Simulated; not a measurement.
# F6AgNi, PBE with spin-orbit coupling: a self-consistent calculation at fixed positions

Program: an electronic-structure code (development build), plane waves with its own PAW datasets. The cell is a known structure type with other elements put in, at an estimated volume. It was generated, and needn't be a real material.

## Input

Lengths are in Å, energies in eV and positions fractional. Keys for the starting density, mixing and convergence are left out.

```yaml
crystal:
  lattice:
    - [4.994118, 0.0, 0.0]
    - [-2.427051, 4.418432, 0.0]
    - [0.066035, -2.635011, 4.718559]
  atoms:
    - { symbol: F, position: [0.2508, 0.8537, 0.7367] }
    - { symbol: F, position: [0.7492, 0.1463, 0.2633] }
    - { symbol: F, position: [0.5758, 0.4399, 0.7232] }
    - { symbol: F, position: [0.4242, 0.5601, 0.2768] }
    - { symbol: F, position: [0.8644, 0.1243, 0.7376] }
    - { symbol: F, position: [0.1356, 0.8757, 0.2624] }
    - { symbol: Ag, position: [0.0, 0.0, 0.0] }
    - { symbol: Ni, position: [0.5, 0.0, 0.5], spin: 2, spin_axis: [0.01222, -0.48753, 0.87302] }
kpoints:
  mp_grid: { grid: [4, 5, 4], shift: [0.0, 0.5, 0.0] }
magnetization:
  noncollinear: true
  spin_orbit: true
scf:
  occupations: { method: fermi_dirac }
hamiltonian:
  pseudopotentials: { kind: paw_fr }
  xc: pbe
basis:
  ecutwfc: 420
```

## Result

- Free energy: -18276.9697 eV per cell, -2284.6212 eV per atom (its zero depends on the PAW datasets)
- Energy extrapolated to zero smearing: -18276.8969 eV per cell
- Valence electrons: 79
- k-points at the start of the run: 42
- Spin: spinor wavefunctions
- Total spin moment of the cell: about (0.0, 0.0, 0.0) μB

Electrons near each atom are the smooth valence density's integral over a sphere (radii in Å: F 0.96, Ag 1.40, Ni 1.38). The spheres may overlap, only waves up to 11 Å⁻¹ are summed, and the values aren't ionic charges. The spin moments are the program's own, under a smooth weight round each atom that overlaps its neighbours', so an atom can show some of a neighbour's spin and they needn't add up to the total.

| Atom | Electrons | Spin moment (x, y, z), μB |
|---|---|---|
| F 1 | 6.66 | 0.00, 0.00, 0.00 |
| F 2 | 6.66 | 0.00, 0.00, 0.00 |
| F 3 | 6.64 | 0.00, 0.00, 0.00 |
| F 4 | 6.64 | 0.00, 0.00, 0.00 |
| F 5 | 6.66 | 0.00, 0.00, 0.00 |
| F 6 | 6.66 | 0.00, 0.00, 0.00 |
| Ag 7 | 18.13 | 0.00, 0.00, 0.01 |
| Ni 8 | 18.46 | 0.00, -0.01, 0.01 |

Long-wave Fourier components of the smooth valence density, as its integral over the cell times exp(-iG·r), in electrons:

| h k l | d, Å | Re | Im |
|---|---|---|---|
| 0 0 1 | 4.719 | -4.13 | 0.00 |
| 1 0 0 | 4.240 | -3.06 | 0.00 |
| 1 -1 0 | 4.144 | -2.58 | 0.00 |
| 0 1 -1 | 4.133 | -2.91 | 0.00 |
| 0 1 0 | 3.858 | 33.4 | 0.00 |
| 1 -1 1 | 3.666 | 32.0 | 0.00 |
| 1 0 -1 | 3.635 | 31.8 | 0.00 |
| 1 0 1 | 2.824 | 23.6 | 0.00 |
| 1 -1 -1 | 2.754 | 20.3 | 0.00 |
| 0 1 -2 | 2.675 | 20.7 | 0.00 |
| 1 1 -1 | 2.549 | 14.0 | 0.00 |
| 1 -2 1 | 2.517 | 6.80 | 0.00 |
| 2 -1 0 | 2.496 | 7.20 | 0.00 |
| 0 1 1 | 2.457 | 1.74 | 0.00 |

This state isn't known to be the ground state.
